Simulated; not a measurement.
# P4Mn3, r2SCAN: a self-consistent calculation at fixed positions

Program: an electronic-structure code (development build), plane waves with its own PAW datasets. The cell is a crystal's, with a point defect. It was generated, and needn't be a real material.

## Input

Lengths are in Å, energies in eV and positions fractional. Keys for the starting density, mixing and convergence are left out.

```yaml
crystal:
  lattice:
    - [-5.158569, -0.073341, 0.049194]
    - [-0.049194, -0.017835, 5.16362]
    - [2.628029, 5.053561, 2.539378]
  atoms:
    - { symbol: P, position: [0.046535, 0.971166, 0.993564] }
    - { symbol: P, position: [0.490783, 0.518234, 0.016083] }
    - { symbol: P, position: [0.807522, 0.751336, 0.579796] }
    - { symbol: P, position: [0.166385, 0.260014, 0.468305] }
    - { symbol: Mn, position: [0.415765, 0.588616, 0.259822] }
    - { symbol: Mn, position: [0.625737, 0.938087, 0.739142] }
    - { symbol: Mn, position: [0.119895, 0.319168, 0.751815] }
kpoints:
  mp_grid: { grid: [4, 4, 4], shift: [0.0, 0.0, 0.5] }
magnetization:
  spin_polarized: false
scf:
  occupations: { method: fermi_dirac }
  lower_state_search: "off"
hamiltonian:
  pseudopotentials: { kind: paw }
  xc: r2scan
total_charge: 1
basis:
  ecutwfc: 500
```

## Result

- Free energy: -14751.1252 eV per cell, -2107.3036 eV per atom (its zero depends on the PAW datasets)
- Energy extrapolated to zero smearing: -14750.9760 eV per cell
- Valence electrons: 64
- k-points at the start of the run: 32
- Spin: not polarised

Electrons near each atom are the smooth valence density's integral over a sphere (radii in Å: P 1.39, Mn 1.40). The spheres may overlap, only waves up to 11 Å⁻¹ are summed, and the values aren't ionic charges.

| Atom | Electrons |
|---|---|
| P 1 | 5.04 |
| P 2 | 4.94 |
| P 3 | 4.50 |
| P 4 | 4.67 |
| Mn 5 | 14.95 |
| Mn 6 | 14.83 |
| Mn 7 | 15.14 |

Long-wave Fourier components of the smooth valence density, as its integral over the cell times exp(-iG·r), in electrons:

| h k l | d, Å | Re | Im |
|---|---|---|---|
| 0 0 1 | 5.024 | -1.01 | 13.7 |
| 1 0 -1 | 4.642 | 7.39 | -13.3 |
| 0 1 0 | 4.604 | -4.53 | 0.95 |
| 0 1 1 | 4.580 | 11.1 | 17.9 |
| 1 0 0 | 4.535 | -7.88 | -6.90 |
| 1 1 0 | 3.683 | -9.46 | -0.75 |
| 1 -1 -1 | 3.614 | 11.2 | 2.99 |
| 1 1 -1 | 3.007 | 7.21 | 29.7 |
| 1 -1 -2 | 2.956 | 1.54 | -28.2 |
| 1 1 1 | 2.936 | 5.32 | -30.0 |
| 1 -1 0 | 2.913 | 9.97 | 28.0 |
| 1 0 -2 | 2.846 | 5.91 | 3.22 |
| 0 1 -1 | 2.818 | -9.72 | -13.7 |
| 0 1 2 | 2.801 | 5.32 | -1.93 |

This state isn't known to be the ground state.
